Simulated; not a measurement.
# Li2O2Pr, LDA +U: a self-consistent calculation at fixed positions

Program: an electronic-structure code (development build), plane waves with its own PAW datasets. The cell is a crystal's, with a point defect. It was generated, and needn't be a real material.

## Input

Lengths are in Å, energies in eV and positions fractional. Keys for the starting density, mixing and convergence are left out.

```yaml
crystal:
  lattice:
    - [-0.021756, 4.572803, 0.047787]
    - [4.764203, -2.309788, -0.167625]
    - [0.104924, -0.0375, -3.515304]
  atoms:
    - { symbol: Li, position: [0.663976, 0.317294, 0.489852] }
    - { symbol: Li, position: [0.345951, 0.684377, 0.503436] }
    - { symbol: O, position: [0.857153, 0.709597, 0.49107] }
    - { symbol: O, position: [0.146917, 0.292981, 0.53121] }
    - { symbol: Pr, position: [0.987562, 0.001555, 0.00794] }
  symmetry: { detect: false, time_reversal: true }
kpoints:
  mp_grid: { grid: [5, 4, 5], shift: [0.5, 0.0, 0.0] }
magnetization:
  spin_polarized: true
scf:
  occupations: { method: fermi_dirac }
  lower_state_search: "off"
hamiltonian:
  pseudopotentials: { kind: paw }
  xc: lda
  hubbard:
    projectors: all-electron-ortho-atomic
    sites: [{ species: Pr, l: f, u: 4.94, j: 0.48 }]
basis:
  ecutwfc: 420
```

## Result

- Free energy: -8269.9553 eV per cell, -1653.9911 eV per atom (its zero depends on the PAW datasets)
- Energy extrapolated to zero smearing: -8269.9378 eV per cell
- Valence electrons: 31
- k-points at the start of the run: 51
- Spin: collinear
- Total spin moment of the cell: about 2.1 μB

Electrons near each atom are the smooth valence density's integral over a sphere (radii in Å: Li 1.40, O 0.95, Pr 1.40). The spheres may overlap, only waves up to 11 Å⁻¹ are summed, and the values aren't ionic charges. The spin moments are the program's own, from other spheres that don't overlap.

| Atom | Electrons | Spin moment, μB |
|---|---|---|
| Li 1 | 3.09 | 0.00 |
| Li 2 | 3.11 | 0.00 |
| O 3 | 5.68 | -0.02 |
| O 4 | 5.68 | -0.02 |
| Pr 5 | 10.77 | 1.82 |

Eigenvalues of the Hubbard occupation matrices (spin up; spin down):

- Pr 5 4f: 0.00 0.01 0.02 0.03 0.09 0.99 0.99; 0.00 0.00 0.01 0.01 0.02 0.03 0.06

Long-wave Fourier components of the smooth valence density, as its integral over the cell times exp(-iG·r), in electrons:

| h k l | d, Å | Re | Im |
|---|---|---|---|
| 0 1 0 | 4.747 | 4.21 | -0.05 |
| 1 -1 0 | 4.133 | 12.1 | 0.73 |
| 1 0 0 | 4.105 | 12.2 | 0.61 |
| 0 0 1 | 3.510 | -7.06 | 0.27 |
| 0 1 1 | 2.907 | 10.2 | -0.58 |
| 0 1 -1 | 2.745 | 7.76 | 0.24 |
| 1 -1 -1 | 2.737 | 2.69 | 0.31 |
| 1 0 1 | 2.678 | 2.51 | 0.47 |
| 1 0 -1 | 2.658 | 0.53 | 0.17 |
| 1 -1 1 | 2.618 | 0.62 | 0.59 |
| 1 -2 0 | 2.613 | 0.32 | 0.36 |
| 1 1 0 | 2.591 | 0.35 | 0.35 |
| 0 2 0 | 2.373 | -4.63 | 0.05 |
| 2 -1 0 | 2.286 | 13.8 | 0.29 |

This state isn't known to be the ground state. An open f shell has many self-consistent states, and a run often ends in a higher one.
